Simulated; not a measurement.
# Tl2Na2, PBEsol: a self-consistent calculation at fixed positions

Program: an electronic-structure code (development build), plane waves with its own PAW datasets. The cell is disordered. It was generated, and needn't be a real material.

## Input

Lengths are in Å, energies in eV and positions fractional. Keys for the starting density, mixing and convergence are left out.

```yaml
crystal:
  lattice:
    - [4.385036, -0.345739, 1.099218]
    - [0.158679, 5.222786, 0.09884]
    - [-0.092031, -0.721526, 4.713658]
  atoms:
    - { symbol: Tl, position: [0.2014, 0.819058, 0.559825] }
    - { symbol: Tl, position: [0.717721, 0.473333, 0.442103] }
    - { symbol: Na, position: [0.591016, 0.98468, 0.020639] }
    - { symbol: Na, position: [0.143473, 0.357605, 0.863746] }
kpoints:
  mp_grid: { grid: [4, 4, 4], shift: [0.0, 0.5, 0.5] }
magnetization:
  spin_polarized: false
scf:
  occupations: { method: fermi_dirac }
  lower_state_search: "off"
hamiltonian:
  pseudopotentials: { kind: paw }
  xc: pbesol
basis:
  ecutwfc: 420
```

## Result

- Free energy: -25542.6776 eV per cell, -6385.6694 eV per atom (its zero depends on the PAW datasets)
- Energy extrapolated to zero smearing: -25542.6449 eV per cell
- Valence electrons: 44
- k-points at the start of the run: 32
- Spin: not polarised

Electrons near each atom are the smooth valence density's integral over a sphere (radii in Å: Tl 1.40, Na 1.40). The spheres may overlap, only waves up to 11 Å⁻¹ are summed, and the values aren't ionic charges.

| Atom | Electrons |
|---|---|
| Tl 1 | 11.36 |
| Tl 2 | 11.34 |
| Na 3 | 8.32 |
| Na 4 | 8.39 |

Long-wave Fourier components of the smooth valence density, as its integral over the cell times exp(-iG·r), in electrons:

| h k l | d, Å | Re | Im |
|---|---|---|---|
| 0 1 0 | 5.179 | -2.90 | 2.23 |
| 0 0 1 | 4.601 | -5.51 | 4.87 |
| 1 0 0 | 4.409 | -0.70 | -1.59 |
| 0 1 -1 | 3.679 | 7.52 | -8.59 |
| 1 0 1 | 3.625 | 6.73 | 5.54 |
| 1 -1 0 | 3.377 | -9.34 | -1.90 |
| 1 1 0 | 3.338 | -2.66 | -4.91 |
| 0 1 1 | 3.242 | 9.00 | -8.23 |
| 1 -1 1 | 3.136 | -4.74 | 19.5 |
| 1 0 -1 | 2.872 | -12.3 | -4.96 |
| 1 1 1 | 2.828 | -19.5 | 6.64 |
| 1 1 -1 | 2.591 | -15.5 | 11.2 |
| 0 2 0 | 2.590 | 6.51 | 13.5 |
| 1 -1 -1 | 2.439 | 4.14 | 15.6 |

This state isn't known to be the ground state.
